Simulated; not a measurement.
# F2La2Se2, r2SCAN: a self-consistent calculation at fixed positions

Program: an electronic-structure code (development build), plane waves with its own PAW datasets. The cell is a known structure type with other elements put in, at an estimated volume. It was generated, and needn't be a real material.

## Input

Lengths are in Å, energies in eV and positions fractional. Keys for the starting density, mixing and convergence are left out.

```yaml
crystal:
  lattice:
    - [4.115781, 0.0, 0.0]
    - [0.0, 4.115781, 0.0]
    - [0.0, 0.0, 7.100787]
  atoms:
    - { symbol: F, position: [0.75, 0.25, 0.0] }
    - { symbol: F, position: [0.25, 0.75, 0.0] }
    - { symbol: La, position: [0.25, 0.25, 0.2305] }
    - { symbol: La, position: [0.75, 0.75, 0.7695] }
    - { symbol: Se, position: [0.25, 0.25, 0.648] }
    - { symbol: Se, position: [0.75, 0.75, 0.352] }
kpoints:
  mp_grid: { grid: [5, 5, 3], shift: [0.0, 0.0, 0.0] }
magnetization:
  spin_polarized: false
scf:
  occupations: { method: cold, width: 0.0167 }
  lower_state_search: "off"
hamiltonian:
  pseudopotentials: { kind: paw }
  xc: r2scan
basis:
  ecutwfc: 500
```

## Result

- Free energy: -25119.2257 eV per cell, -4186.5376 eV per atom (its zero depends on the PAW datasets)
- Energy extrapolated to zero smearing: -25119.2257 eV per cell
- Valence electrons: 68
- k-points at the start of the run: 12
- Spin: not polarised

Electrons near each atom are the smooth valence density's integral over a sphere (radii in Å: F 0.96, La 1.40, Se 1.40). The spheres may overlap, only waves up to 11 Å⁻¹ are summed, and the values aren't ionic charges.

| Atom | Electrons |
|---|---|
| F 1 | 6.74 |
| F 2 | 6.74 |
| La 3 | 8.11 |
| La 4 | 8.11 |
| Se 5 | 15.23 |
| Se 6 | 15.23 |

Long-wave Fourier components of the smooth valence density, as its integral over the cell times exp(-iG·r), in electrons:

| h k l | d, Å | Re | Im |
|---|---|---|---|
| 0 0 1 | 7.101 | -2.23 | 0.00 |
| 0 1 1 | 3.561 | 9.35 | 0.00 |
| 0 1 -1 | 3.561 | -9.35 | 0.00 |
| 1 0 1 | 3.561 | 9.35 | 0.00 |
| 1 0 -1 | 3.561 | -9.35 | 0.00 |
| 0 0 2 | 3.550 | -4.98 | 0.00 |
| 1 1 0 | 2.910 | -18.2 | 0.00 |
| 1 -1 0 | 2.910 | 18.2 | 0.00 |
| 1 1 1 | 2.693 | 21.7 | 0.00 |
| 1 1 -1 | 2.693 | 21.7 | 0.00 |
| 1 -1 1 | 2.693 | -21.7 | 0.00 |
| 1 -1 -1 | 2.693 | -21.7 | 0.00 |
| 0 1 2 | 2.688 | -21.0 | 0.00 |
| 0 1 -2 | 2.688 | 21.0 | 0.00 |

This state isn't known to be the ground state.
